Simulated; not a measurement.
# GeRbI3, r2SCAN: a self-consistent calculation at fixed positions

Program: an electronic-structure code (development build), plane waves with its own PAW datasets. The cell is strained, with displaced atoms. It was generated, and needn't be a real material.

## Input

Lengths are in Å, energies in eV and positions fractional. Keys for the starting density, mixing and convergence are left out.

```yaml
crystal:
  lattice:
    - [5.980761, 0.001475, -0.004101]
    - [0.001475, 6.038495, -0.035245]
    - [-0.004101, -0.035245, 6.078687]
  atoms:
    - { symbol: Ge, position: [0.044963, 0.934956, 0.080038] }
    - { symbol: Rb, position: [0.507941, 0.523401, 0.489024] }
    - { symbol: I, position: [0.450879, 0.971186, 0.994353] }
    - { symbol: I, position: [0.980204, 0.584809, 0.91613] }
    - { symbol: I, position: [0.926203, 0.092279, 0.484889] }
kpoints:
  mp_grid: { grid: [3, 3, 3], shift: [0.5, 0.0, 0.5] }
magnetization:
  spin_polarized: false
scf:
  occupations: { method: fermi_dirac, width: 0.088 }
  lower_state_search: "off"
hamiltonian:
  pseudopotentials: { kind: paw }
  xc: r2scan
basis:
  ecutwfc: 500
```

## Result

- Free energy: -30167.6402 eV per cell, -6033.5280 eV per atom (its zero depends on the PAW datasets)
- Energy extrapolated to zero smearing: -30167.6399 eV per cell
- Valence electrons: 74
- k-points at the start of the run: 14
- Spin: not polarised

Electrons near each atom are the smooth valence density's integral over a sphere (radii in Å: Ge 1.40, Rb 1.40, I 1.40). The spheres may overlap, only waves up to 11 Å⁻¹ are summed, and the values aren't ionic charges.

| Atom | Electrons |
|---|---|
| Ge 1 | 13.00 |
| Rb 2 | 7.43 |
| I 3 | 15.17 |
| I 4 | 15.22 |
| I 5 | 15.12 |

Long-wave Fourier components of the smooth valence density, as the integral over the cell of the density times exp(-iG·r), in electrons:

| h k l | d, Å | Re | Im |
|---|---|---|---|
| 0 0 1 | 6.078 | 16.7 | 0.10 |
| 0 1 0 | 6.038 | 18.7 | 7.90 |
| 1 0 0 | 5.981 | 18.7 | 0.90 |
| 0 1 -1 | 4.309 | 9.07 | 28.9 |
| 1 0 -1 | 4.266 | 4.10 | -11.4 |
| 1 0 1 | 4.260 | 1.06 | -11.2 |
| 0 1 1 | 4.259 | 5.16 | 7.32 |
| 1 1 0 | 4.250 | 6.50 | -2.22 |
| 1 -1 0 | 4.248 | -1.94 | -4.84 |
| 1 1 -1 | 3.498 | -24.5 | 13.9 |
| 1 -1 1 | 3.494 | -21.2 | -33.1 |
| 1 -1 -1 | 3.470 | -23.9 | -13.8 |
| 1 1 1 | 3.468 | -27.6 | -9.96 |
| 0 0 2 | 3.039 | 34.8 | 3.96 |

This state isn't known to be the ground state.
